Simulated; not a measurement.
# V2N2, PBE +U: a self-consistent calculation at fixed positions

Program: an electronic-structure code (development build), plane waves with its own PAW datasets. The cell is a known structure type with other elements put in, at an estimated volume. It was generated, and needn't be a real material.

## Input

Lengths are in Å, energies in eV and positions fractional. Keys for the starting density, mixing and convergence are left out.

```yaml
crystal:
  lattice:
    - [2.28098951, 2.28098951, 0.0]
    - [-2.28098951, 2.28098951, 0.0]
    - [0.0, 0.0, 4.56197902]
  atoms:
    - { symbol: V, position: [0.0, 0.0, 0.0], spin: 2.0 }
    - { symbol: V, position: [0.5, 0.5, 0.5], spin: 2.0 }
    - { symbol: "N", position: [0.5, 0.0, 0.25] }
    - { symbol: "N", position: [0.0, 0.5, 0.75] }
kpoints:
  mp_grid: { grid: [6, 6, 4], shift: [0.5, 0.5, 0.0] }
magnetization:
  spin_polarized: true
scf:
  occupations: { method: fermi_dirac, width: 0.0185 }
hamiltonian:
  pseudopotentials: { kind: paw }
  xc: pbe
  hubbard:
    projectors: all-electron-ortho-atomic
    sites: [{ species: V, l: d, u_eff: 2.44 }]
basis:
  ecutwfc: 420
```

## Result

- Free energy: -6591.6553 eV per cell, -1647.9138 eV per atom (its zero depends on the PAW datasets)
- Energy extrapolated to zero smearing: -6591.6552 eV per cell
- Valence electrons: 36
- k-points at the start of the run: 18
- Spin: collinear
- Total spin moment of the cell: about 4.0 μB

Electrons near each atom are the smooth valence density's integral over a sphere (radii in Å: V 1.40, N 1.02). The spheres may overlap, only waves up to 11 Å⁻¹ are summed, and the values aren't ionic charges. The spin moments are the program's own, from other spheres that don't overlap.

| Atom | Electrons | Spin moment, μB |
|---|---|---|
| V 1 | 12.79 | 1.59 |
| V 2 | 12.79 | 1.59 |
| N 3 | 5.03 | -0.23 |
| N 4 | 5.03 | -0.23 |

Long-wave Fourier components of the smooth valence density, as its integral over the cell times exp(-iG·r), in electrons:

| h k l | d, Å | Re | Im |
|---|---|---|---|
| 0 1 1 | 2.634 | 15.0 | -6.27 |
| 0 1 -1 | 2.634 | 15.0 | 6.27 |
| 1 0 1 | 2.634 | 15.0 | 6.27 |
| 1 0 -1 | 2.634 | 15.0 | -6.27 |
| 0 0 2 | 2.281 | 8.20 | 0.00 |
| 1 1 0 | 2.281 | 8.20 | 0.00 |
| 1 -1 0 | 2.281 | 8.20 | 0.00 |
| 0 2 0 | 1.613 | 11.1 | 0.00 |
| 1 1 2 | 1.613 | 11.1 | 0.00 |
| 1 1 -2 | 1.613 | 11.1 | 0.00 |
| 1 -1 2 | 1.613 | 11.1 | 0.00 |
| 1 -1 -2 | 1.613 | 11.1 | 0.00 |
| 2 0 0 | 1.613 | 11.1 | 0.00 |
| 0 1 3 | 1.375 | 6.33 | 1.48 |

This state isn't known to be the ground state.
